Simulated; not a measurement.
# Cs2InAgCl6, r2SCAN: a self-consistent calculation at fixed positions

Program: an electronic-structure code (development build), plane waves with its own PAW datasets. The cell is strained, with displaced atoms. It was generated, and needn't be a real material.

## Input

Lengths are in Å, energies in eV and positions fractional. Keys for the starting density, mixing and convergence are left out.

```yaml
crystal:
  lattice:
    - [0.055653, 5.324927, 4.813679]
    - [5.328368, -0.095317, 4.96465]
    - [5.238381, 5.38591, -0.00533]
  atoms:
    - { symbol: Cs, position: [0.24072, 0.277962, 0.234792] }
    - { symbol: Cs, position: [0.755896, 0.750971, 0.733123] }
    - { symbol: In, position: [0.024, 0.982539, 0.980436] }
    - { symbol: Ag, position: [0.511711, 0.497545, 0.493979] }
    - { symbol: Cl, position: [0.754447, 0.208386, 0.238207] }
    - { symbol: Cl, position: [0.231703, 0.796452, 0.237333] }
    - { symbol: Cl, position: [0.25493, 0.759973, 0.757505] }
    - { symbol: Cl, position: [0.759507, 0.228812, 0.764164] }
    - { symbol: Cl, position: [0.223656, 0.254053, 0.756953] }
    - { symbol: Cl, position: [0.754257, 0.733446, 0.247824] }
kpoints:
  mp_grid: { grid: [3, 3, 3], shift: [0.5, 0.0, 0.0] }
magnetization:
  spin_polarized: false
scf:
  occupations: { method: cold, width: 0.0158 }
  lower_state_search: "off"
hamiltonian:
  pseudopotentials: { kind: paw }
  xc: r2scan
basis:
  ecutwfc: 500
```

## Result

- Free energy: -31104.9199 eV per cell, -3110.4920 eV per atom (its zero depends on the PAW datasets)
- Energy extrapolated to zero smearing: -31104.9199 eV per cell
- Valence electrons: 92
- k-points at the start of the run: 14
- Spin: not polarised

Electrons near each atom are the smooth valence density's integral over a sphere (radii in Å: Cs 1.40, In 1.40, Ag 1.40, Cl 1.28). The spheres may overlap, only waves up to 11 Å⁻¹ are summed, and the values aren't ionic charges.

| Atom | Electrons |
|---|---|
| Cs 1 | 6.68 |
| Cs 2 | 6.68 |
| In 3 | 11.50 |
| Ag 4 | 17.96 |
| Cl 5 | 6.25 |
| Cl 6 | 6.25 |
| Cl 7 | 6.30 |
| Cl 8 | 6.24 |
| Cl 9 | 6.32 |
| Cl 10 | 6.33 |

Long-wave Fourier components of the smooth valence density, as its integral over the cell times exp(-iG·r), in electrons:

| h k l | d, Å | Re | Im |
|---|---|---|---|
| 0 1 0 | 6.102 | -3.51 | 0.93 |
| 0 0 1 | 5.958 | -4.08 | 0.60 |
| 1 1 1 | 5.954 | -3.31 | 1.45 |
| 1 0 0 | 5.861 | -3.33 | -0.17 |
| 1 0 1 | 5.401 | 26.3 | -2.07 |
| 0 1 1 | 5.254 | 25.9 | 1.22 |
| 1 1 0 | 4.889 | 25.4 | -1.44 |
| 1 -1 0 | 3.777 | 22.7 | -2.20 |
| 1 1 2 | 3.755 | 22.7 | 3.50 |
| 0 1 -1 | 3.680 | 22.5 | -1.13 |
| 1 2 1 | 3.631 | 22.4 | -2.86 |
| 2 1 1 | 3.571 | 21.7 | -2.38 |
| 1 0 -1 | 3.529 | 21.4 | -4.65 |
| 1 -1 1 | 3.260 | -7.80 | -0.66 |

This state isn't known to be the ground state.
